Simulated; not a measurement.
# K2CrO3, PBE: a self-consistent calculation at fixed positions

Program: an electronic-structure code (development build), plane waves with its own PAW datasets. The cell is a known structure type with other elements put in, at an estimated volume. It was generated, and needn't be a real material.

## Input

Lengths are in Å, energies in eV and positions fractional. Keys for the starting density, mixing and convergence are left out.

```yaml
crystal:
  lattice:
    - [3.14131, 5.440907, 0.0]
    - [-3.14131, 5.440907, 0.0]
    - [0.0, 0.0, 4.224622]
  atoms:
    - { symbol: K, position: [0.3333, 0.3334, 0.5] }
    - { symbol: K, position: [0.6666, 0.6667, 0.5] }
    - { symbol: Cr, position: [0.0, 0.0, 0.0] }
    - { symbol: O, position: [0.5, 0.5, 0.0] }
    - { symbol: O, position: [0.5, 0.0, 0.0] }
    - { symbol: O, position: [0.0, 0.5, 0.0] }
kpoints:
  mp_grid: { grid: [4, 4, 4], shift: [0.0, 0.0, 0.0] }
magnetization:
  spin_polarized: false
scf:
  occupations: { method: fermi_dirac, width: 0.1251 }
  lower_state_search: "off"
hamiltonian:
  pseudopotentials: { kind: paw }
  xc: pbe
basis:
  ecutwfc: 420
```

## Result

- Free energy: -8143.6080 eV per cell, -1357.2680 eV per atom (its zero depends on the PAW datasets)
- Energy extrapolated to zero smearing: -8143.1419 eV per cell
- Valence electrons: 50
- k-points at the start of the run: 21
- Spin: not polarised

Electrons near each atom are the smooth valence density's integral over a sphere (radii in Å: K 1.40, Cr 1.40, O 0.95). The spheres may overlap, only waves up to 11 Å⁻¹ are summed, and the values aren't ionic charges.

| Atom | Electrons |
|---|---|
| K 1 | 7.87 |
| K 2 | 7.87 |
| Cr 3 | 12.36 |
| O 4 | 5.29 |
| O 5 | 5.29 |
| O 6 | 5.29 |

Long-wave Fourier components of the smooth valence density, as its integral over the cell times exp(-iG·r), in electrons:

| h k l | d, Å | Re | Im |
|---|---|---|---|
| 0 1 0 | 5.441 | -1.09 | 0.00 |
| 1 0 0 | 5.441 | -1.09 | 0.00 |
| 1 1 0 | 5.441 | -1.08 | 0.00 |
| 0 0 1 | 4.225 | 13.9 | 0.00 |
| 0 1 1 | 3.337 | 10.7 | 0.00 |
| 0 1 -1 | 3.337 | 10.7 | 0.00 |
| 1 0 1 | 3.337 | 10.7 | 0.00 |
| 1 0 -1 | 3.337 | 10.7 | 0.00 |
| 1 1 1 | 3.337 | 10.7 | 0.00 |
| 1 1 -1 | 3.337 | 10.7 | 0.00 |
| 1 -1 0 | 3.141 | 15.6 | 0.01 |
| 1 2 0 | 3.141 | 15.6 | 0.00 |
| 2 1 0 | 3.141 | 15.6 | 0.00 |
| 0 2 0 | 2.720 | 16.6 | 0.00 |

This state isn't known to be the ground state.
